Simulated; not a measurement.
# Ba3Ni2Sb4, a composed functional: a self-consistent calculation at fixed positions

Program: an electronic-structure code (development build), plane waves with its own PAW datasets. The cell is a known structure type with other elements put in, then strained and with its atoms displaced. It was generated, and needn't be a real material.

## Input

Lengths are in Å, energies in eV and positions fractional. Keys for the starting density, mixing and convergence are left out.

```yaml
crystal:
  lattice:
    - [0.035686, 4.548527, 0.001408]
    - [8.411234, -2.208087, 0.015186]
    - [2.722906, 0.019412, -6.659654]
  atoms:
    - { symbol: Ba, position: [0.1272, 0.277509, 0.414732] }
    - { symbol: Ba, position: [0.857855, 0.718104, 0.56812] }
    - { symbol: Ba, position: [0.990797, 0.002468, 0.008309] }
    - { symbol: Ni, position: [0.326148, 0.659896, 0.973029] }
    - { symbol: Ni, position: [0.663792, 0.339133, 0.029842] }
    - { symbol: Sb, position: [0.219426, 0.409811, 0.813101] }
    - { symbol: Sb, position: [0.798416, 0.576631, 0.194509] }
    - { symbol: Sb, position: [0.486255, 0.990498, 0.676916] }
    - { symbol: Sb, position: [0.500578, 0.011681, 0.318063] }
kpoints:
  mp_grid: { grid: [4, 3, 3], shift: [0.0, 0.0, 0.5] }
magnetization:
  spin_polarized: false
scf:
  occupations: { method: fermi_dirac, width: 0.0275 }
  lower_state_search: "off"
hamiltonian:
  pseudopotentials: { kind: paw }
  xc: { exchange: r2scan, correlation: pbesol }
basis:
  ecutwfc: 500
```

## Result

- Free energy: -55661.8897 eV per cell, -6184.6544 eV per atom (its zero depends on the PAW datasets)
- Energy extrapolated to zero smearing: -55661.8791 eV per cell
- Valence electrons: 126
- k-points at the start of the run: 19
- Spin: not polarised

Electrons near each atom are the smooth valence density's integral over a sphere (radii in Å: Ba 1.40, Ni 1.38, Sb 1.40). The spheres may overlap, only waves up to 11 Å⁻¹ are summed, and the values aren't ionic charges.

| Atom | Electrons |
|---|---|
| Ba 1 | 7.43 |
| Ba 2 | 7.42 |
| Ba 3 | 7.49 |
| Ni 4 | 17.30 |
| Ni 5 | 17.37 |
| Sb 6 | 13.21 |
| Sb 7 | 13.23 |
| Sb 8 | 13.38 |
| Sb 9 | 13.43 |

Long-wave Fourier components of the smooth valence density, as its integral over the cell times exp(-iG·r), in electrons:

| h k l | d, Å | Re | Im |
|---|---|---|---|
| 0 1 0 | 7.808 | -9.54 | -1.44 |
| 0 0 1 | 6.665 | 25.6 | -1.85 |
| 0 1 1 | 6.397 | -28.4 | -0.70 |
| 1 0 0 | 4.384 | -19.2 | -1.06 |
| 1 -1 0 | 4.349 | -18.8 | -1.48 |
| 0 1 -1 | 4.328 | -25.2 | -1.20 |
| 0 2 1 | 4.111 | -18.2 | -0.43 |
| 0 2 0 | 3.904 | 14.7 | 0.14 |
| 1 0 1 | 3.853 | 17.1 | -2.24 |
| 1 -1 -1 | 3.832 | 17.2 | -0.84 |
| 0 1 2 | 3.592 | -4.63 | 0.16 |
| 1 0 -1 | 3.498 | -24.7 | 0.46 |
| 1 -1 1 | 3.478 | -22.9 | 2.07 |
| 1 1 0 | 3.450 | -7.60 | 0.25 |

This state isn't known to be the ground state.
